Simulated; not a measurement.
# Gd2In3As4, a composed functional +U: a self-consistent calculation at fixed positions

Program: an electronic-structure code (development build), plane waves with its own PAW datasets. The cell is a crystal's, with a point defect. It was generated, and needn't be a real material.

## Input

Lengths are in Å, energies in eV and positions fractional. Keys for the starting density, mixing and convergence are left out.

```yaml
crystal:
  lattice:
    - [4.036461, 0.032026, -0.073811]
    - [-1.990495, 3.613219, -0.02969]
    - [-0.313883, -0.327008, 18.273268]
  atoms:
    - { symbol: Gd, position: [0.977286, 0.971989, 0.501068] }
    - { symbol: Gd, position: [0.000653, 0.00759, 0.998695] }
    - { symbol: In, position: [0.666221, 0.339242, 0.320468] }
    - { symbol: In, position: [0.67647, 0.34252, 0.173865] }
    - { symbol: In, position: [0.343172, 0.661342, 0.672149] }
    - { symbol: As, position: [0.330021, 0.675146, 0.392389] }
    - { symbol: As, position: [0.658131, 0.330031, 0.893483] }
    - { symbol: As, position: [0.331473, 0.678088, 0.106887] }
    - { symbol: As, position: [0.652701, 0.323632, 0.608589] }
kpoints:
  mp_grid: { grid: [5, 5, 1], shift: [0.0, 0.5, 0.0] }
magnetization:
  spin_polarized: false
scf:
  occupations: { method: cold, width: 0.0123 }
hamiltonian:
  pseudopotentials: { kind: paw }
  xc:
    exchange: { pbe: { weight: 1.0, kappa: 0.702, mu: 0.123 } }
    correlation: pbesol
  hubbard:
    projectors: all-electron-ortho-atomic
    sites: [{ species: Gd, l: f, u_eff: 4.24 }]
basis:
  ecutwfc: 420
```

## Result

- Free energy: -54260.1388 eV per cell, -6028.9043 eV per atom (its zero depends on the PAW datasets)
- Energy extrapolated to zero smearing: -54260.1386 eV per cell
- Valence electrons: 135
- k-points at the start of the run: 13
- Spin: not polarised

Electrons near each atom are the smooth valence density's integral over a sphere (radii in Å: Gd 1.40, In 1.40, As 1.40). The spheres may overlap, only waves up to 11 Å⁻¹ are summed, and the values aren't ionic charges.

| Atom | Electrons |
|---|---|
| Gd 1 | 15.89 |
| Gd 2 | 15.85 |
| In 3 | 11.51 |
| In 4 | 11.54 |
| In 5 | 11.46 |
| As 6 | 14.13 |
| As 7 | 13.71 |
| As 8 | 14.16 |
| As 9 | 14.17 |

Eigenvalues of the Hubbard occupation matrices (for one spin):

- Gd 1 4f: 0.00 0.00 0.00 0.95 0.97 0.99 0.99
- Gd 2 4f: 0.00 0.00 0.00 0.93 0.95 0.98 0.99

Long-wave Fourier components of the smooth valence density, as its integral over the cell times exp(-iG·r), in electrons:

| h k l | d, Å | Re | Im |
|---|---|---|---|
| 0 0 1 | 18.256 | -5.40 | -11.3 |
| 0 0 2 | 9.128 | 24.6 | -10.5 |
| 0 0 3 | 6.085 | 11.3 | 3.64 |
| 0 0 4 | 4.564 | -26.3 | 9.21 |
| 0 0 5 | 3.651 | -6.65 | 5.66 |
| 0 1 0 | 3.627 | -10.5 | -5.42 |
| 0 1 -1 | 3.582 | -3.56 | -10.4 |
| 1 0 0 | 3.548 | -12.4 | 8.54 |
| 0 1 1 | 3.534 | 7.22 | -1.81 |
| 1 0 -1 | 3.515 | 6.40 | -0.13 |
| 1 -1 0 | 3.504 | -11.1 | -8.25 |
| 1 0 1 | 3.452 | -1.35 | 4.41 |
| 1 -1 -1 | 3.450 | -2.13 | -8.65 |
| 1 -1 1 | 3.433 | 4.63 | 2.75 |

This state isn't known to be the ground state.
